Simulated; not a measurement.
# Cr2TaNaF6, PBE with spin-orbit coupling: a self-consistent calculation at fixed positions

Program: an electronic-structure code (development build), plane waves with its own PAW datasets. The cell is a known structure type with other elements put in, then strained and with its atoms displaced. It was generated, and needn't be a real material.

## Input

Lengths are in Å, energies in eV and positions fractional. Keys for the starting density, mixing and convergence are left out.

```yaml
crystal:
  lattice:
    - [0.040282, 3.87011, 3.864587]
    - [3.877053, 0.038863, 3.866005]
    - [3.935543, 3.930019, -0.019627]
  atoms:
    - { symbol: Cr, position: [0.246443, 0.247538, 0.251137] }
    - { symbol: Cr, position: [0.733412, 0.747868, 0.744382] }
    - { symbol: Ta, position: [0.006898, 0.000605, 0.986571] }
    - { symbol: Na, position: [0.478037, 0.52178, 0.492018] }
    - { symbol: F, position: [0.771867, 0.242031, 0.217466] }
    - { symbol: F, position: [0.239544, 0.764245, 0.231008] }
    - { symbol: F, position: [0.246398, 0.753007, 0.758769] }
    - { symbol: F, position: [0.777479, 0.238248, 0.765594] }
    - { symbol: F, position: [0.241193, 0.236937, 0.774076] }
    - { symbol: F, position: [0.773694, 0.774053, 0.231119] }
kpoints:
  mp_grid: { grid: [4, 4, 4], shift: [0.0, 0.0, 0.0] }
magnetization:
  noncollinear: true
  spin_orbit: true
scf:
  occupations: { method: fermi_dirac, width: 0.0185 }
hamiltonian:
  pseudopotentials: { kind: paw_fr }
  xc: pbe
total_charge: 1
basis:
  ecutwfc: 420
```

## Result

- Free energy: -23048.1102 eV per cell, -2304.8110 eV per atom (its zero depends on the PAW datasets)
- Energy extrapolated to zero smearing: -23048.0939 eV per cell
- Valence electrons: 91
- k-points at the start of the run: 36
- Spin: spinor wavefunctions, with every site's spin moment under 0.01 μB

Electrons near each atom are the smooth valence density's integral over a sphere (radii in Å: Cr 1.40, Ta 1.40, Na 1.40, F 0.96). The spheres may overlap, only waves up to 11 Å⁻¹ are summed, and the values aren't ionic charges.

| Atom | Electrons |
|---|---|
| Cr 1 | 12.68 |
| Cr 2 | 12.68 |
| Ta 3 | 13.56 |
| Na 4 | 9.17 |
| F 5 | 6.80 |
| F 6 | 6.81 |
| F 7 | 6.81 |
| F 8 | 6.86 |
| F 9 | 6.82 |
| F 10 | 6.84 |

Long-wave Fourier components of the smooth valence density, as its integral over the cell times exp(-iG·r), in electrons:

| h k l | d, Å | Re | Im |
|---|---|---|---|
| 0 0 1 | 4.534 | 5.56 | 0.48 |
| 1 1 1 | 4.503 | 6.70 | -0.12 |
| 0 1 0 | 4.444 | 4.35 | 0.97 |
| 1 0 0 | 4.442 | 4.21 | -1.74 |
| 0 1 1 | 3.885 | 6.14 | -2.22 |
| 1 0 1 | 3.880 | 6.26 | 0.02 |
| 1 1 0 | 3.875 | 6.35 | -2.32 |
| 1 1 2 | 2.781 | 20.2 | 1.39 |
| 1 0 -1 | 2.750 | 20.2 | 1.69 |
| 0 1 -1 | 2.749 | 20.0 | -1.94 |
| 1 2 1 | 2.737 | 19.8 | 1.74 |
| 2 1 1 | 2.734 | 19.9 | 6.13 |
| 1 -1 0 | 2.711 | 19.5 | 3.46 |
| 0 1 2 | 2.363 | -0.58 | 0.49 |

A later search on this cell and these settings reached a state 724 meV per atom lower, so the state above isn't the ground state.
